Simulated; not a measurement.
# Er2Rb2O4, r2SCAN: a self-consistent calculation at fixed positions

Program: an electronic-structure code (development build), plane waves with its own PAW datasets. The cell is a known structure type with other elements put in, at an estimated volume. It was generated, and needn't be a real material.

## Input

Lengths are in Å, energies in eV and positions fractional. Keys for the starting density, mixing and convergence are left out.

```yaml
crystal:
  lattice:
    - [1.72206798, 2.98271468, 0.0]
    - [-3.44413398, 3.97695324, 6.27696389]
    - [1.72206798, 0.99423856, 6.27696389]
  atoms:
    - { symbol: Er, position: [0.25, 0.25, 0.25] }
    - { symbol: Er, position: [0.75, 0.75, 0.75] }
    - { symbol: Rb, position: [0.0, 0.0, 0.0] }
    - { symbol: Rb, position: [0.5, 0.5, 0.5] }
    - { symbol: O, position: [0.17, 0.61, 0.05] }
    - { symbol: O, position: [0.67, 0.11, 0.55] }
    - { symbol: O, position: [0.33, 0.89, 0.45] }
    - { symbol: O, position: [0.83, 0.39, 0.95] }
kpoints:
  mp_grid: { grid: [5, 3, 4], shift: [0.0, 0.5, 0.0] }
magnetization:
  spin_polarized: true
scf:
  occupations: { method: fermi_dirac, width: 0.0437 }
hamiltonian:
  pseudopotentials: { kind: paw }
  xc: r2scan
basis:
  ecutwfc: 500
```

## Result

- Free energy: -33042.1155 eV per cell, -4130.2644 eV per atom (its zero depends on the PAW datasets)
- Energy extrapolated to zero smearing: -33042.1155 eV per cell
- Valence electrons: 86
- k-points at the start of the run: 31 (the crystal's symmetry wasn't imposed)
- Spin: collinear
- Total spin moment of the cell: about 0.0 μB

Electrons near each atom are the smooth valence density's integral over a sphere (radii in Å: Er 1.40, Rb 1.40, O 0.95). The spheres may overlap, only waves up to 11 Å⁻¹ are summed, and the values aren't ionic charges. The spin moments are the program's own, from other spheres that don't overlap.

| Atom | Electrons | Spin moment, μB |
|---|---|---|
| Er 1 | 20.16 | -2.94 |
| Er 2 | 20.16 | 2.94 |
| Rb 3 | 7.54 | 0.00 |
| Rb 4 | 7.54 | 0.00 |
| O 5 | 5.76 | 0.00 |
| O 6 | 5.76 | 0.00 |
| O 7 | 5.76 | 0.00 |
| O 8 | 5.76 | 0.00 |

Long-wave Fourier components of the smooth valence density, as its integral over the cell times exp(-iG·r), in electrons:

| h k l | d, Å | Re | Im |
|---|---|---|---|
| 0 1 1 | 6.277 | -37.0 | 0.00 |
| 0 2 2 | 3.139 | 30.3 | 0.00 |
| 1 1 0 | 2.946 | -16.8 | 0.00 |
| 1 0 1 | 2.946 | -16.8 | 0.00 |
| 0 2 0 | 2.946 | -16.8 | 0.00 |
| 1 2 1 | 2.843 | 19.0 | 0.00 |
| 1 -1 0 | 2.843 | 19.0 | 0.00 |
| 0 1 -1 | 2.843 | 19.0 | 0.00 |
| 1 0 -1 | 2.520 | 43.7 | 0.00 |
| 1 1 2 | 2.520 | 43.7 | 0.00 |
| 0 3 1 | 2.520 | 43.7 | 0.00 |
| 1 3 2 | 2.338 | -6.41 | 0.00 |
| 1 -2 -1 | 2.338 | -6.41 | 0.00 |
| 0 0 2 | 2.338 | -6.41 | 0.00 |

This state isn't known to be the ground state. An open f shell has many self-consistent states, and a run often ends in a higher one.
